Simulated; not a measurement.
# Cl2O2Y2, PBE: a self-consistent calculation at fixed positions

Program: an electronic-structure code (development build), plane waves with its own PAW datasets. The cell is a known structure type with other elements put in, then strained and with its atoms displaced. It was generated, and needn't be a real material.

## Input

Lengths are in Å, energies in eV and positions fractional. Keys for the starting density, mixing and convergence are left out.

```yaml
crystal:
  lattice:
    - [3.47251, 0.000995, -0.000788]
    - [0.001108, 3.874777, -0.000584]
    - [-0.00193, -0.001286, 8.520087]
  atoms:
    - { symbol: Cl, position: [0.252235, 0.250027, 0.166158] }
    - { symbol: Cl, position: [0.744164, 0.75422, 0.829548] }
    - { symbol: O, position: [0.757439, 0.74509, 0.467378] }
    - { symbol: O, position: [0.234234, 0.255179, 0.539993] }
    - { symbol: "Y", position: [0.759151, 0.254747, 0.390492] }
    - { symbol: "Y", position: [0.251361, 0.751119, 0.601925] }
kpoints:
  mp_grid: { grid: [5, 5, 2], shift: [0.0, 0.5, 0.5] }
magnetization:
  spin_polarized: false
scf:
  occupations: { method: fermi_dirac }
  lower_state_search: "off"
hamiltonian:
  pseudopotentials: { kind: paw }
  xc: pbe
basis:
  ecutwfc: 420
```

## Result

- Free energy: -11001.9307 eV per cell, -1833.6551 eV per atom (its zero depends on the PAW datasets)
- Energy extrapolated to zero smearing: -11001.9307 eV per cell
- Valence electrons: 48
- k-points at the start of the run: 25
- Spin: not polarised

Electrons near each atom are the smooth valence density's integral over a sphere (radii in Å: Cl 1.28, O 0.95, Y 1.40). The spheres may overlap, only waves up to 11 Å⁻¹ are summed, and the values aren't ionic charges.

| Atom | Electrons |
|---|---|
| Cl 1 | 6.28 |
| Cl 2 | 6.28 |
| O 3 | 5.96 |
| O 4 | 5.94 |
| Y 5 | 9.58 |
| Y 6 | 9.74 |

Long-wave Fourier components of the smooth valence density, as the integral over the cell of the density times exp(-iG·r), in electrons:

| h k l | d, Å | Re | Im |
|---|---|---|---|
| 0 0 1 | 8.520 | -20.3 | 0.03 |
| 0 0 2 | 4.260 | 7.81 | -0.41 |
| 0 1 0 | 3.875 | -0.36 | 0.02 |
| 0 1 -1 | 3.528 | 13.5 | -0.57 |
| 0 1 1 | 3.527 | -12.6 | -0.10 |
| 1 0 0 | 3.473 | 0.81 | 0.00 |
| 1 0 -1 | 3.216 | -3.33 | 0.29 |
| 1 0 1 | 3.215 | 1.36 | -0.21 |
| 0 1 -2 | 2.867 | -0.78 | 0.62 |
| 0 1 2 | 2.866 | 0.12 | 0.43 |
| 0 0 3 | 2.840 | -9.32 | 0.52 |
| 1 0 -2 | 2.692 | 18.6 | -0.50 |
| 1 0 2 | 2.691 | -17.2 | -0.26 |
| 1 1 0 | 2.587 | -4.87 | -0.66 |

This state isn't known to be the ground state.
